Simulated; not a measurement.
# TmS2Rb, PBE: a self-consistent calculation at fixed positions

Program: an electronic-structure code (development build), plane waves with its own PAW datasets. The cell is a slab in vacuum. It was generated, and needn't be a real material.

## Input

Lengths are in Å, energies in eV and positions fractional. Keys for the starting density, mixing and convergence are left out.

```yaml
crystal:
  lattice:
    - [3.929579, 0.0, 0.0]
    - [-0.161083, -7.758931, 0.0]
    - [0.0, 0.0, 13.92655]
  atoms:
    - { symbol: Tm, position: [0.628905, 0.53065, 0.056398] }
    - { symbol: S, position: [0.64513, 0.792291, 0.181514] }
    - { symbol: S, position: [0.128138, 0.39201, 0.161677] }
    - { symbol: Rb, position: [0.117084, 0.034755, 0.050477] }
kpoints:
  mp_grid: { grid: [5, 3, 1], shift: [0.5, 0.0, 0.0] }
magnetization:
  spin_polarized: false
scf:
  occupations: { method: fermi_dirac }
  lower_state_search: "off"
hamiltonian:
  pseudopotentials: { kind: paw }
  xc: pbe
basis:
  ecutwfc: 420
```

## Result

- Free energy: -17984.7972 eV per cell, -4496.1993 eV per atom (its zero depends on the PAW datasets)
- Energy extrapolated to zero smearing: -17984.5650 eV per cell
- Valence electrons: 44
- k-points at the start of the run: 8
- Spin: not polarised

Electrons near each atom are the smooth valence density's integral over a sphere (radii in Å: Tm 1.40, S 1.32, Rb 1.40). The spheres may overlap, only waves up to 11 Å⁻¹ are summed, and the values aren't ionic charges.

| Atom | Electrons |
|---|---|
| Tm 1 | 20.87 |
| S 2 | 5.06 |
| S 3 | 5.19 |
| Rb 4 | 7.48 |

Long-wave Fourier components of the smooth valence density, as the integral over the cell of the density times exp(-iG·r), in electrons:

| h k l | d, Å | Re | Im |
|---|---|---|---|
| 0 0 1 | 13.927 | 34.5 | -21.0 |
| 0 1 0 | 7.759 | -16.2 | 4.25 |
| 0 0 2 | 6.963 | 16.0 | -27.0 |
| 0 1 1 | 6.778 | -11.2 | 9.67 |
| 0 1 -1 | 6.778 | -16.6 | -4.50 |
| 0 1 2 | 5.182 | -6.19 | 11.2 |
| 0 1 -2 | 5.182 | -11.0 | -11.1 |
| 0 0 3 | 4.642 | 4.35 | -21.3 |
| 0 1 3 | 3.984 | -2.54 | 11.5 |
| 0 1 -3 | 3.984 | -4.26 | -11.9 |
| 1 0 0 | 3.929 | -7.91 | 9.49 |
| 0 2 0 | 3.880 | 19.0 | -3.34 |
| 1 0 1 | 3.781 | -3.45 | 11.2 |
| 1 0 -1 | 3.781 | -10.9 | 5.44 |

This state isn't known to be the ground state. Spin polarisation was switched off, and a magnetic state may lie much lower.
